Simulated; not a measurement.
# Mn2F4, r2SCAN: a self-consistent calculation at fixed positions

Program: an electronic-structure code (development build), plane waves with its own PAW datasets. The cell is a known structure type with other elements put in, at an estimated volume. It was generated, and needn't be a real material.

## Input

Lengths are in Å, energies in eV and positions fractional. Keys for the starting density, mixing and convergence are left out.

```yaml
crystal:
  lattice:
    - [5.10456123, 0.0, 0.0]
    - [0.0, 5.10456123, 0.0]
    - [0.0, 0.0, 3.35549188]
  atoms:
    - { symbol: Mn, position: [0.0, 0.0, 0.0], spin: 4.5 }
    - { symbol: Mn, position: [0.5, 0.5, 0.5], spin: -4.5 }
    - { symbol: F, position: [0.304, 0.304, 0.0] }
    - { symbol: F, position: [0.696, 0.696, 0.0] }
    - { symbol: F, position: [0.804, 0.196, 0.5] }
    - { symbol: F, position: [0.196, 0.804, 0.5] }
kpoints:
  mp_grid: { grid: [4, 4, 5], shift: [0.5, 0.5, 0.5] }
magnetization:
  spin_polarized: true
scf:
  occupations: { method: fermi_dirac, width: 0.0178 }
hamiltonian:
  pseudopotentials: { kind: paw }
  xc: r2scan
basis:
  ecutwfc: 500
```

## Result

- Free energy: -11052.5022 eV per cell, -1842.0837 eV per atom (its zero depends on the PAW datasets)
- Energy extrapolated to zero smearing: -11052.5022 eV per cell
- Valence electrons: 58
- k-points at the start of the run: 18
- Spin: collinear
- Total spin moment of the cell: about 0.0 μB

Electrons near each atom are the smooth valence density's integral over a sphere (radii in Å: Mn 1.40, F 0.96). The spheres may overlap, only waves up to 11 Å⁻¹ are summed, and the values aren't ionic charges. The spin moments are the program's own, from other spheres that don't overlap.

| Atom | Electrons | Spin moment, μB |
|---|---|---|
| Mn 1 | 13.79 | 4.33 |
| Mn 2 | 13.79 | -4.33 |
| F 3 | 6.73 | -0.03 |
| F 4 | 6.73 | -0.03 |
| F 5 | 6.73 | 0.03 |
| F 6 | 6.73 | 0.03 |

Long-wave Fourier components of the smooth valence density, as its integral over the cell times exp(-iG·r), in electrons:

| h k l | d, Å | Re | Im |
|---|---|---|---|
| 1 1 0 | 3.610 | 25.1 | 0.00 |
| 1 -1 0 | 3.610 | 25.1 | 0.00 |
| 0 1 1 | 2.804 | 12.7 | 0.00 |
| 0 1 -1 | 2.804 | 12.7 | 0.00 |
| 1 0 1 | 2.804 | 12.7 | 0.00 |
| 1 0 -1 | 2.804 | 12.7 | 0.00 |
| 0 2 0 | 2.552 | 3.21 | 0.00 |
| 2 0 0 | 2.552 | 3.21 | 0.00 |
| 1 1 1 | 2.458 | -17.3 | 0.00 |
| 1 1 -1 | 2.458 | -17.3 | 0.00 |
| 1 -1 1 | 2.458 | 17.3 | 0.00 |
| 1 -1 -1 | 2.458 | 17.3 | 0.00 |
| 1 2 0 | 2.283 | 10.8 | 0.00 |
| 1 -2 0 | 2.283 | -10.8 | 0.00 |

This state isn't known to be the ground state.
